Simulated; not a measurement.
# O10V4, PBE: a self-consistent calculation at fixed positions

Program: an electronic-structure code (development build), plane waves with its own PAW datasets. The cell matches entry 4124511 of the Crystallography Open Database, at 1.000 times its volume per atom.

## Input

Lengths are in Å, energies in eV and positions fractional. Keys for the starting density, mixing and convergence are left out.

```yaml
crystal:
  lattice:
    - [11.498, 0.0, 0.0]
    - [0.0, 3.545, 0.0]
    - [0.0, 0.0, 4.345]
  atoms:
    - { symbol: O, position: [0.3145, 0.0, 0.991] }
    - { symbol: O, position: [0.6855, 0.0, 0.991] }
    - { symbol: O, position: [0.8145, 0.5, 0.009] }
    - { symbol: O, position: [0.1855, 0.5, 0.009] }
    - { symbol: O, position: [0.0, 0.0, 0.017] }
    - { symbol: O, position: [0.5, 0.5, 0.983] }
    - { symbol: O, position: [0.1481, 0.0, 0.4604] }
    - { symbol: O, position: [0.8519, 0.0, 0.4604] }
    - { symbol: O, position: [0.6481, 0.5, 0.5396] }
    - { symbol: O, position: [0.3519, 0.5, 0.5396] }
    - { symbol: V, position: [0.1484, 0.0, 0.1083] }
    - { symbol: V, position: [0.8516, 0.0, 0.1083] }
    - { symbol: V, position: [0.6484, 0.5, 0.8917] }
    - { symbol: V, position: [0.3516, 0.5, 0.8917] }
kpoints:
  mp_grid: { grid: [2, 5, 4], shift: [0.5, 0.5, 0.0] }
magnetization:
  spin_polarized: false
scf:
  occupations: { method: cold, width: 0.1693 }
  lower_state_search: "off"
hamiltonian:
  pseudopotentials: { kind: paw }
  xc: pbe
basis:
  ecutwfc: 420
```

## Result

- Free energy: -17330.7162 eV per cell, -1237.9083 eV per atom (its zero depends on the PAW datasets)
- Energy extrapolated to zero smearing: -17330.7162 eV per cell
- Valence electrons: 112
- k-points at the start of the run: 9
- Spin: not polarised

Electrons near each atom are the smooth valence density's integral over a sphere (radii in Å: O 0.95, V 1.40). The spheres may overlap, only waves up to 11 Å⁻¹ are summed, and the values aren't ionic charges.

| Atom | Electrons |
|---|---|
| O 1 | 5.79 |
| O 2 | 5.79 |
| O 3 | 5.79 |
| O 4 | 5.79 |
| O 5 | 5.78 |
| O 6 | 5.78 |
| O 7 | 5.79 |
| O 8 | 5.79 |
| O 9 | 5.79 |
| O 10 | 5.79 |
| V 11 | 14.80 |
| V 12 | 14.80 |
| V 13 | 14.80 |
| V 14 | 14.80 |

Long-wave Fourier components of the smooth valence density, as its integral over the cell times exp(-iG·r), in electrons:

| h k l | d, Å | Re | Im |
|---|---|---|---|
| 2 0 0 | 5.749 | -23.4 | 0.00 |
| 0 0 1 | 4.345 | 42.1 | 0.00 |
| 1 0 1 | 4.064 | 0.00 | -19.1 |
| 1 0 -1 | 4.064 | 0.00 | 19.1 |
| 2 0 1 | 3.466 | -6.43 | 0.00 |
| 2 0 -1 | 3.466 | -6.43 | 0.00 |
| 1 1 0 | 3.388 | 34.3 | 0.00 |
| 1 -1 0 | 3.388 | 34.3 | 0.00 |
| 4 0 0 | 2.874 | -32.8 | 0.00 |
| 3 0 1 | 2.874 | 0.00 | 23.0 |
| 3 0 -1 | 2.874 | 0.00 | -23.0 |
| 0 1 1 | 2.747 | 0.00 | -23.7 |
| 0 1 -1 | 2.747 | 0.00 | 23.7 |
| 1 1 1 | 2.672 | 6.11 | 0.00 |

This state isn't known to be the ground state.
